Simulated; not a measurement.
# Ga3LaPd2, PBE: a self-consistent calculation at fixed positions

Program: an electronic-structure code (development build), plane waves with its own PAW datasets. The cell is strained, with displaced atoms. It was generated, and needn't be a real material.

## Input

Lengths are in Å, energies in eV and positions fractional. Keys for the starting density, mixing and convergence are left out.

```yaml
crystal:
  lattice:
    - [5.305436, -0.028833, 0.045299]
    - [-2.677688, 4.64147, -0.042863]
    - [0.035579, -0.018333, 4.136946]
  atoms:
    - { symbol: Ga, position: [0.49115, 0.024145, 0.519507] }
    - { symbol: Ga, position: [0.508097, 0.509807, 0.503506] }
    - { symbol: Ga, position: [0.985433, 0.50199, 0.507203] }
    - { symbol: La, position: [0.018701, 0.006408, 0.992859] }
    - { symbol: Pd, position: [0.353053, 0.680445, 0.005034] }
    - { symbol: Pd, position: [0.649854, 0.323917, 0.000783] }
kpoints:
  mp_grid: { grid: [4, 4, 4], shift: [0.0, 0.5, 0.5] }
magnetization:
  spin_polarized: false
scf:
  occupations: { method: fermi_dirac }
  lower_state_search: "off"
hamiltonian:
  pseudopotentials: { kind: paw }
  xc: pbe
basis:
  ecutwfc: 420
```

## Result

- Free energy: -31548.7886 eV per cell, -5258.1314 eV per atom (its zero depends on the PAW datasets)
- Energy extrapolated to zero smearing: -31548.7637 eV per cell
- Valence electrons: 86
- k-points at the start of the run: 32
- Spin: not polarised

Electrons near each atom are the smooth valence density's integral over a sphere (radii in Å: Ga 1.40, La 1.40, Pd 1.40). The spheres may overlap, only waves up to 11 Å⁻¹ are summed, and the values aren't ionic charges.

| Atom | Electrons |
|---|---|
| Ga 1 | 12.44 |
| Ga 2 | 12.41 |
| Ga 3 | 12.33 |
| La 4 | 8.28 |
| Pd 5 | 17.57 |
| Pd 6 | 17.68 |

Long-wave Fourier components of the smooth valence density, as its integral over the cell times exp(-iG·r), in electrons:

| h k l | d, Å | Re | Im |
|---|---|---|---|
| 0 1 0 | 4.627 | -17.1 | -0.94 |
| 1 -1 0 | 4.623 | -17.5 | -3.88 |
| 1 0 0 | 4.581 | -21.7 | 0.29 |
| 0 0 1 | 4.136 | 3.13 | 1.76 |
| 1 -1 1 | 3.113 | 2.63 | 1.46 |
| 0 1 -1 | 3.097 | 2.73 | -0.20 |
| 1 0 1 | 3.086 | -1.11 | -1.64 |
| 0 1 1 | 3.071 | 3.60 | 1.54 |
| 1 0 -1 | 3.054 | -0.69 | -0.68 |
| 1 -1 -1 | 3.054 | 1.41 | 3.31 |
| 1 -2 0 | 2.679 | 16.2 | -2.38 |
| 1 1 0 | 2.654 | 15.1 | -1.76 |
| 2 -1 0 | 2.652 | 15.0 | 0.19 |
| 0 2 0 | 2.313 | 13.7 | -3.33 |

This state isn't known to be the ground state.
